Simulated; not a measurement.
# Ga2Mo6, LDA with spin-orbit coupling: a self-consistent calculation at fixed positions

Program: an electronic-structure code (development build), plane waves with its own PAW datasets. The cell matches entry 4003983 of the Crystallography Open Database, at 0.970 times its volume per atom.

## Input

Lengths are in Å, energies in eV and positions fractional. Keys for the starting density, mixing and convergence are left out.

```yaml
crystal:
  lattice:
    - [4.88893532, 0.0, 0.0]
    - [0.0, 4.88893532, 0.0]
    - [0.0, 0.0, 4.88893532]
  atoms:
    - { symbol: Ga, position: [0.0, 0.0, 0.0] }
    - { symbol: Ga, position: [0.5, 0.5, 0.5] }
    - { symbol: Mo, position: [0.25, 0.0, 0.5], spin: 2, spin_axis: [0.0, 0.0, 1.0] }
    - { symbol: Mo, position: [0.5, 0.75, 0.0], spin: 2, spin_axis: [0.0, 0.0, 1.0] }
    - { symbol: Mo, position: [0.75, 0.0, 0.5], spin: 2, spin_axis: [0.0, 0.0, 1.0] }
    - { symbol: Mo, position: [0.5, 0.25, 0.0], spin: 2, spin_axis: [0.0, 0.0, 1.0] }
    - { symbol: Mo, position: [0.0, 0.5, 0.75], spin: 2, spin_axis: [0.0, 0.0, 1.0] }
    - { symbol: Mo, position: [0.0, 0.5, 0.25], spin: 2, spin_axis: [0.0, 0.0, 1.0] }
kpoints:
  mp_grid: { grid: [4, 4, 4], shift: [0.5, 0.5, 0.5] }
magnetization:
  noncollinear: true
  spin_orbit: true
scf:
  occupations: { method: fermi_dirac, width: 0.1442 }
hamiltonian:
  pseudopotentials: { kind: paw_fr }
  xc: lda
basis:
  ecutwfc: 420
```

## Result

- Free energy: -36479.9580 eV per cell, -4559.9948 eV per atom (its zero depends on the PAW datasets)
- Energy extrapolated to zero smearing: -36479.8619 eV per cell
- Valence electrons: 110
- k-points at the start of the run: 6
- Spin: spinor wavefunctions, with every site's spin moment under 0.01 μB

Electrons near each atom are the smooth valence density's integral over a sphere (radii in Å: Ga 1.40, Mo 1.40). The spheres may overlap, only waves up to 11 Å⁻¹ are summed, and the values aren't ionic charges.

| Atom | Electrons |
|---|---|
| Ga 1 | 12.63 |
| Ga 2 | 12.63 |
| Mo 3 | 13.03 |
| Mo 4 | 13.03 |
| Mo 5 | 13.03 |
| Mo 6 | 13.03 |
| Mo 7 | 13.03 |
| Mo 8 | 13.03 |

Long-wave Fourier components of the smooth valence density, as its integral over the cell times exp(-iG·r), in electrons:

| h k l | d, Å | Re | Im |
|---|---|---|---|
| 0 1 1 | 3.457 | 1.90 | 0.00 |
| 0 1 -1 | 3.457 | 1.90 | 0.00 |
| 1 0 1 | 3.457 | 1.90 | 0.00 |
| 1 0 -1 | 3.457 | 1.90 | 0.00 |
| 1 1 0 | 3.457 | 1.90 | 0.00 |
| 1 -1 0 | 3.457 | 1.90 | 0.00 |
| 0 0 2 | 2.445 | 28.1 | 0.00 |
| 0 2 0 | 2.445 | 28.1 | 0.00 |
| 2 0 0 | 2.445 | 28.1 | 0.00 |
| 0 1 2 | 2.186 | 20.1 | 0.00 |
| 0 1 -2 | 2.186 | 20.1 | 0.00 |
| 0 2 1 | 2.186 | -20.1 | 0.00 |
| 0 2 -1 | 2.186 | -20.1 | 0.00 |
| 1 0 2 | 2.186 | -20.1 | 0.00 |

This state isn't known to be the ground state.
